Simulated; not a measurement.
# Fe3Sb4Se4, LDA: a self-consistent calculation at fixed positions

Program: an electronic-structure code (development build), plane waves with its own PAW datasets. The system is an isolated atom, molecule or cluster in a periodic box.

## Input

Lengths are in Å, energies in eV and positions fractional. Keys for the starting density, mixing and convergence are left out.

```yaml
crystal:
  lattice:
    - [16.229745, 0.0, 0.0]
    - [0.0, 16.229745, 0.0]
    - [0.0, 0.0, 16.229745]
  atoms:
    - { symbol: Fe, position: [0.36144419, 0.541046567, 0.555903204] }
    - { symbol: Sb, position: [0.357227514, 0.592708625, 0.412152107] }
    - { symbol: Se, position: [0.323330096, 0.420737664, 0.511646501] }
    - { symbol: Fe, position: [0.563444104, 0.364121709, 0.522627488] }
    - { symbol: Fe, position: [0.495783324, 0.551662058, 0.356248903] }
    - { symbol: Sb, position: [0.43233922, 0.415783768, 0.333621415] }
    - { symbol: Sb, position: [0.5, 0.5, 0.5] }
    - { symbol: Se, position: [0.682550212, 0.420737664, 0.511646501] }
    - { symbol: Se, position: [0.601558197, 0.597662521, 0.566884191] }
    - { symbol: Se, position: [0.614889432, 0.495046104, 0.345267916] }
    - { symbol: Sb, position: [0.56766078, 0.415783768, 0.666378585] }
kpoints:
  mp_grid: { grid: [1, 1, 1], shift: [0.0, 0.0, 0.0] }
magnetization:
  spin_polarized: false
scf:
  occupations: { method: fermi_dirac }
  lower_state_search: "off"
hamiltonian:
  pseudopotentials: { kind: paw }
  xc: lda
basis:
  ecutwfc: 420
```

## Result

- Free energy: -60122.9625 eV per cell, -5465.7239 eV per atom (its zero depends on the PAW datasets)
- Energy extrapolated to zero smearing: -60122.6666 eV per cell
- Valence electrons: 172
- k-points at the start of the run: 1
- Spin: not polarised

Electrons near each atom are the smooth valence density's integral over a sphere (radii in Å: Fe 1.40, Sb 1.40, Se 1.40). The spheres may overlap, only waves up to 11 Å⁻¹ are summed, and the values aren't ionic charges.

| Atom | Electrons |
|---|---|
| Fe 1 | 15.72 |
| Sb 2 | 13.11 |
| Se 3 | 14.93 |
| Fe 4 | 15.78 |
| Fe 5 | 16.00 |
| Sb 6 | 12.96 |
| Sb 7 | 13.31 |
| Se 8 | 14.92 |
| Se 9 | 14.80 |
| Se 10 | 14.96 |
| Sb 11 | 12.94 |

Long-wave Fourier components of the smooth valence density, as its integral over the cell times exp(-iG·r), in electrons:

| h k l | d, Å | Re | Im |
|---|---|---|---|
| 0 0 1 | 16.230 | -137 | -16.8 |
| 0 1 0 | 16.230 | -149 | -16.0 |
| 1 0 0 | 16.230 | -129 | 2.37 |
| 0 1 1 | 11.476 | 123 | 29.2 |
| 0 1 -1 | 11.476 | 112 | -4.72 |
| 1 0 1 | 11.476 | 90.9 | 15.5 |
| 1 0 -1 | 11.476 | 108 | -14.5 |
| 1 1 0 | 11.476 | 120 | 10.1 |
| 1 -1 0 | 11.476 | 103 | -11.8 |
| 1 1 1 | 9.370 | -92.6 | -23.8 |
| 1 1 -1 | 9.370 | -94.4 | 4.72 |
| 1 -1 1 | 9.370 | -68.3 | -10.8 |
| 1 -1 -1 | 9.370 | -87.1 | 21.5 |
| 0 0 2 | 8.115 | 63.2 | 11.4 |

This state isn't known to be the ground state.
